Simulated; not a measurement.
# GaAu, PBE with spin-orbit coupling: a self-consistent calculation at fixed positions

Program: an electronic-structure code (development build), plane waves with its own PAW datasets. The cell is a known structure type with other elements put in, then strained and with its atoms displaced. It was generated, and needn't be a real material.

## Input

Lengths are in Å, energies in eV and positions fractional. Keys for the starting density, mixing and convergence are left out.

```yaml
crystal:
  lattice:
    - [0.103077, 2.681373, 2.730921]
    - [2.75045, 0.074037, 2.759961]
    - [2.781051, 2.741013, 0.043437]
  atoms:
    - { symbol: Ga, position: [0.085019, 0.973315, 0.973097] }
    - { symbol: Au, position: [0.328121, 0.23875, 0.244729] }
kpoints:
  mp_grid: { grid: [6, 6, 6], shift: [0.0, 0.0, 0.0] }
magnetization:
  noncollinear: true
  spin_orbit: true
scf:
  occupations: { method: fermi_dirac }
hamiltonian:
  pseudopotentials: { kind: paw_fr }
  xc: pbe
basis:
  ecutwfc: 420
```

## Result

- Free energy: -16969.0529 eV per cell, -8484.5265 eV per atom (its zero depends on the PAW datasets)
- Energy extrapolated to zero smearing: -16969.0358 eV per cell
- Valence electrons: 32
- k-points at the start of the run: 112
- Spin: spinor wavefunctions, with every site's spin moment under 0.01 μB

Electrons near each atom are the smooth valence density's integral over a sphere (radii in Å: Ga 1.40, Au 1.40). The spheres may overlap, only waves up to 11 Å⁻¹ are summed, and the values aren't ionic charges.

| Atom | Electrons |
|---|---|
| Ga 1 | 12.75 |
| Au 2 | 18.18 |

Long-wave Fourier components of the smooth valence density, as its integral over the cell times exp(-iG·r), in electrons:

| h k l | d, Å | Re | Im |
|---|---|---|---|
| 1 1 1 | 3.207 | 13.9 | 9.58 |
| 0 0 1 | 3.140 | 9.52 | -10.6 |
| 0 1 0 | 3.091 | 9.88 | -10.4 |
| 1 0 0 | 3.048 | 2.26 | -15.1 |
| 1 1 0 | 2.723 | -1.68 | 1.28 |
| 0 1 1 | 2.711 | -2.44 | 1.74 |
| 1 0 1 | 2.672 | -1.41 | 1.59 |
| 1 1 2 | 1.952 | 13.1 | -2.52 |
| 1 2 1 | 1.947 | 13.1 | -2.28 |
| 2 1 1 | 1.911 | 9.12 | -9.46 |
| 0 1 -1 | 1.903 | 13.1 | 0.23 |
| 1 0 -1 | 1.896 | 10.6 | -7.49 |
| 1 -1 0 | 1.857 | 10.2 | -7.49 |
| 1 2 2 | 1.669 | 4.49 | -3.84 |

This state isn't known to be the ground state.
